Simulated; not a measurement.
# LaGeGa3, PBEsol: a self-consistent calculation at fixed positions

Program: an electronic-structure code (development build), plane waves with its own PAW datasets. The cell is a known structure type with other elements put in, at an estimated volume. It was generated, and needn't be a real material.

## Input

Lengths are in Å, energies in eV and positions fractional. Keys for the starting density, mixing and convergence are left out.

```yaml
crystal:
  lattice:
    - [0.0, 4.328024, 0.0]
    - [4.328024, 0.0, 0.0]
    - [2.164012, 2.164012, -5.278155]
  atoms:
    - { symbol: La, position: [0.1336, 0.1336, 0.7328] }
    - { symbol: Ge, position: [0.5204, 0.5204, 0.9592] }
    - { symbol: Ga, position: [0.8827, 0.3827, 0.2346] }
    - { symbol: Ga, position: [0.3827, 0.8827, 0.2346] }
    - { symbol: Ga, position: [0.7515, 0.7515, 0.497] }
kpoints:
  mp_grid: { grid: [5, 5, 4], shift: [0.5, 0.5, 0.5] }
magnetization:
  spin_polarized: false
scf:
  occupations: { method: fermi_dirac, width: 0.033 }
  lower_state_search: "off"
hamiltonian:
  pseudopotentials: { kind: paw }
  xc: pbesol
basis:
  ecutwfc: 420
```

## Result

- Free energy: -21646.5955 eV per cell, -4329.3191 eV per atom (its zero depends on the PAW datasets)
- Energy extrapolated to zero smearing: -21646.5914 eV per cell
- Valence electrons: 64
- k-points at the start of the run: 30
- Spin: not polarised

Electrons near each atom are the smooth valence density's integral over a sphere (radii in Å: La 1.40, Ge 1.40, Ga 1.40). The spheres may overlap, only waves up to 11 Å⁻¹ are summed, and the values aren't ionic charges.

| Atom | Electrons |
|---|---|
| La 1 | 8.27 |
| Ge 2 | 13.17 |
| Ga 3 | 12.15 |
| Ga 4 | 12.15 |
| Ga 5 | 12.34 |

Long-wave Fourier components of the smooth valence density, as its integral over the cell times exp(-iG·r), in electrons:

| h k l | d, Å | Re | Im |
|---|---|---|---|
| 0 0 1 | 5.278 | 1.80 | -12.1 |
| 0 1 0 | 4.005 | -6.98 | 7.42 |
| 0 1 1 | 4.005 | -6.98 | -7.42 |
| 1 0 0 | 4.005 | -6.98 | 7.42 |
| 1 0 1 | 4.005 | -6.98 | -7.42 |
| 1 1 1 | 3.060 | 4.68 | 0.00 |
| 1 -1 0 | 3.060 | 4.67 | 0.00 |
| 0 1 2 | 2.730 | -11.4 | 7.12 |
| 0 1 -1 | 2.730 | -11.4 | -7.11 |
| 1 0 2 | 2.730 | -11.4 | 7.12 |
| 1 0 -1 | 2.730 | -11.4 | -7.11 |
| 1 1 0 | 2.647 | -1.74 | -22.0 |
| 1 1 2 | 2.647 | -1.73 | 22.0 |
| 1 -1 1 | 2.647 | -1.73 | 22.0 |

This state isn't known to be the ground state.
